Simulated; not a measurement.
# Ho2In6, PBE: a self-consistent calculation at fixed positions

Program: an electronic-structure code (development build), plane waves with its own PAW datasets. The cell is a known structure type with other elements put in, at an estimated volume. It was generated, and needn't be a real material.

## Input

Lengths are in Å, energies in eV and positions fractional. Keys for the starting density, mixing and convergence are left out.

```yaml
crystal:
  lattice:
    - [4.631473, 0.0, 4.631473]
    - [0.0, 4.631473, 0.0]
    - [4.631473, 0.0, -4.631473]
  atoms:
    - { symbol: Ho, position: [0.0, 0.0, 0.0] }
    - { symbol: Ho, position: [0.5, 0.0, 0.5] }
    - { symbol: In, position: [0.25, 0.5, 0.75] }
    - { symbol: In, position: [0.75, 0.5, 0.25] }
    - { symbol: In, position: [0.0, 0.0, 0.5] }
    - { symbol: In, position: [0.5, 0.0, 0.0] }
    - { symbol: In, position: [0.25, 0.5, 0.25] }
    - { symbol: In, position: [0.75, 0.5, 0.75] }
kpoints:
  mp_grid: { grid: [3, 4, 3], shift: [0.0, 0.5, 0.0] }
magnetization:
  spin_polarized: true
  magnetic_field: 64.86
scf:
  occupations: { method: fermi_dirac }
hamiltonian:
  pseudopotentials: { kind: paw }
  xc: pbe
basis:
  ecutwfc: 420
```

## Result

- Free energy: -56229.0244 eV per cell, -7028.6281 eV per atom (its zero depends on the PAW datasets)
- Energy extrapolated to zero smearing: -56228.8551 eV per cell
- Valence electrons: 120
- k-points at the start of the run: 18 (the crystal's symmetry wasn't imposed)
- Spin: collinear
- Total spin moment of the cell: about 7.0 μB

Electrons near each atom are the smooth valence density's integral over a sphere (radii in Å: Ho 1.40, In 1.40). The spheres may overlap, only waves up to 11 Å⁻¹ are summed, and the values aren't ionic charges. The spin moments are the program's own, from other spheres that don't overlap.

| Atom | Electrons | Spin moment, μB |
|---|---|---|
| Ho 1 | 18.90 | 3.52 |
| Ho 2 | 18.90 | 3.52 |
| In 3 | 11.47 | 0.00 |
| In 4 | 11.47 | 0.00 |
| In 5 | 11.47 | 0.00 |
| In 6 | 11.47 | 0.00 |
| In 7 | 11.47 | 0.00 |
| In 8 | 11.47 | 0.00 |

Long-wave Fourier components of the smooth valence density, as its integral over the cell times exp(-iG·r), in electrons:

| h k l | d, Å | Re | Im |
|---|---|---|---|
| 0 1 0 | 4.631 | 13.8 | 0.00 |
| 1 0 1 | 4.631 | 13.8 | 0.00 |
| 1 0 -1 | 4.631 | 13.8 | 0.00 |
| 0 0 2 | 3.275 | 12.2 | 0.00 |
| 1 1 1 | 3.275 | 12.2 | 0.00 |
| 1 1 -1 | 3.275 | 12.2 | 0.00 |
| 1 -1 1 | 3.275 | 12.2 | 0.00 |
| 1 -1 -1 | 3.275 | 12.2 | 0.00 |
| 2 0 0 | 3.275 | 12.2 | 0.00 |
| 0 1 2 | 2.674 | 65.3 | 0.00 |
| 0 1 -2 | 2.674 | 65.3 | 0.00 |
| 2 1 0 | 2.674 | 65.3 | 0.00 |
| 2 -1 0 | 2.674 | 65.3 | 0.00 |
| 0 2 0 | 2.316 | 56.3 | 0.00 |

This state isn't known to be the ground state. An open f shell has many self-consistent states, and a run often ends in a higher one.
